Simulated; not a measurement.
# FeS4Y2, r2SCAN: a self-consistent calculation at fixed positions

Program: an electronic-structure code (development build), plane waves with its own PAW datasets. The cell is a known structure type with other elements put in, at an estimated volume. It was generated, and needn't be a real material.

## Input

Lengths are in Å, energies in eV and positions fractional. Keys for the starting density, mixing and convergence are left out.

```yaml
crystal:
  lattice:
    - [0.0, 3.52004165, 0.0]
    - [3.96869848, -1.76002082, 5.54497255]
    - [3.0622534, 0.0, -5.54497255]
  atoms:
    - { symbol: Fe, position: [0.0, 0.0, 0.0] }
    - { symbol: S, position: [0.3622, 0.7244, 0.0228] }
    - { symbol: S, position: [0.6378, 0.2756, 0.9772] }
    - { symbol: S, position: [0.1045, 0.209, 0.4411] }
    - { symbol: S, position: [0.8955, 0.791, 0.5589] }
    - { symbol: "Y", position: [0.2569, 0.5138, 0.3095] }
    - { symbol: "Y", position: [0.7431, 0.4862, 0.6905] }
kpoints:
  mp_grid: { grid: [5, 3, 3], shift: [0.5, 0.0, 0.0] }
magnetization:
  spin_polarized: true
scf:
  occupations: { method: fermi_dirac, width: 0.0117 }
hamiltonian:
  pseudopotentials: { kind: paw }
  xc: r2scan
basis:
  ecutwfc: 500
```

## Result

- Free energy: -15838.3337 eV per cell, -2262.6191 eV per atom (its zero depends on the PAW datasets)
- Energy extrapolated to zero smearing: -15838.3337 eV per cell
- Valence electrons: 62
- k-points at the start of the run: 23
- Spin: collinear
- Total spin moment of the cell: about 4.0 μB

Electrons near each atom are the smooth valence density's integral over a sphere (radii in Å: Fe 1.40, S 1.32, Y 1.40). The spheres may overlap, only waves up to 11 Å⁻¹ are summed, and the values aren't ionic charges. The spin moments are the program's own, from other spheres that don't overlap.

| Atom | Electrons | Spin moment, μB |
|---|---|---|
| Fe 1 | 15.02 | 3.53 |
| S 2 | 5.46 | 0.10 |
| S 3 | 5.46 | 0.10 |
| S 4 | 5.55 | 0.04 |
| S 5 | 5.55 | 0.04 |
| Y 6 | 9.15 | 0.01 |
| Y 7 | 9.15 | 0.01 |

Long-wave Fourier components of the smooth valence density, as its integral over the cell times exp(-iG·r), in electrons:

| h k l | d, Å | Re | Im |
|---|---|---|---|
| 0 1 0 | 6.155 | -2.19 | 0.00 |
| 0 0 1 | 5.717 | 8.50 | 0.00 |
| 0 1 -1 | 5.545 | 17.1 | 0.00 |
| 0 1 1 | 3.504 | 13.5 | 0.00 |
| 0 2 -1 | 3.385 | 10.1 | 0.00 |
| 1 0 0 | 3.384 | 12.4 | 0.00 |
| 1 -1 0 | 3.384 | 12.4 | 0.00 |
| 0 1 -2 | 3.165 | 15.2 | 0.00 |
| 0 2 0 | 3.077 | 11.7 | 0.00 |
| 1 0 -1 | 3.076 | 15.9 | 0.00 |
| 1 -1 1 | 3.076 | 15.9 | 0.00 |
| 0 0 2 | 2.859 | 12.1 | 0.00 |
| 0 2 -2 | 2.772 | -5.57 | 0.00 |
| 1 0 1 | 2.772 | -5.80 | 0.00 |

This state isn't known to be the ground state.
